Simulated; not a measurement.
# Sb2Ca4, a composed functional: a self-consistent calculation at fixed positions

Program: an electronic-structure code (development build), plane waves with its own PAW datasets. The cell is strained, with displaced atoms. It was generated, and needn't be a real material.

## Input

Lengths are in Å, energies in eV and positions fractional. Keys for the starting density, mixing and convergence are left out.

```yaml
crystal:
  lattice:
    - [-0.027433, 4.805238, 0.001803]
    - [4.790104, -0.027433, -0.007181]
    - [2.393883, 2.385753, -8.381578]
  atoms:
    - { symbol: Sb, position: [0.123455, 0.125387, 0.737161] }
    - { symbol: Ca, position: [0.668326, 0.647987, 0.686771] }
    - { symbol: Ca, position: [0.332536, 0.326532, 0.354068] }
    - { symbol: Ca, position: [0.499428, 0.005811, 0.001439] }
    - { symbol: Ca, position: [0.994512, 0.500175, 0.000936] }
    - { symbol: Sb, position: [0.846356, 0.853429, 0.288855] }
kpoints:
  mp_grid: { grid: [4, 4, 2], shift: [0.5, 0.5, 0.5] }
magnetization:
  spin_polarized: false
scf:
  occupations: { method: fermi_dirac }
  lower_state_search: "off"
hamiltonian:
  pseudopotentials: { kind: paw }
  xc: { exchange: b88, correlation: lda }
basis:
  ecutwfc: 420
```

## Result

- Free energy: -20503.6499 eV per cell, -3417.2750 eV per atom (its zero depends on the PAW datasets)
- Energy extrapolated to zero smearing: -20503.6335 eV per cell
- Valence electrons: 70
- k-points at the start of the run: 16
- Spin: not polarised

Electrons near each atom are the smooth valence density's integral over a sphere (radii in Å: Sb 1.40, Ca 1.40). The spheres may overlap, only waves up to 11 Å⁻¹ are summed, and the values aren't ionic charges.

| Atom | Electrons |
|---|---|
| Sb 1 | 13.29 |
| Ca 2 | 8.38 |
| Ca 3 | 8.35 |
| Ca 4 | 8.48 |
| Ca 5 | 8.48 |
| Sb 6 | 13.24 |

Long-wave Fourier components of the smooth valence density, as its integral over the cell times exp(-iG·r), in electrons:

| h k l | d, Å | Re | Im |
|---|---|---|---|
| 0 0 1 | 8.379 | 4.67 | 1.37 |
| 1 0 0 | 4.620 | 7.80 | 1.73 |
| 1 0 1 | 4.618 | 7.90 | 1.43 |
| 0 1 1 | 4.609 | 8.11 | -0.20 |
| 0 1 0 | 4.602 | 7.55 | 0.16 |
| 0 0 2 | 4.189 | -13.7 | 5.11 |
| 1 0 -1 | 3.644 | -4.99 | -1.34 |
| 0 1 2 | 3.642 | -5.38 | -0.81 |
| 1 0 2 | 3.641 | -5.47 | -1.87 |
| 0 1 -1 | 3.631 | -5.07 | -0.14 |
| 1 -1 0 | 3.412 | 19.9 | -0.92 |
| 1 1 1 | 3.373 | 19.7 | 1.04 |
| 1 -1 -1 | 3.163 | -21.2 | -1.22 |
| 1 -1 1 | 3.157 | -19.5 | 0.96 |

This state isn't known to be the ground state.
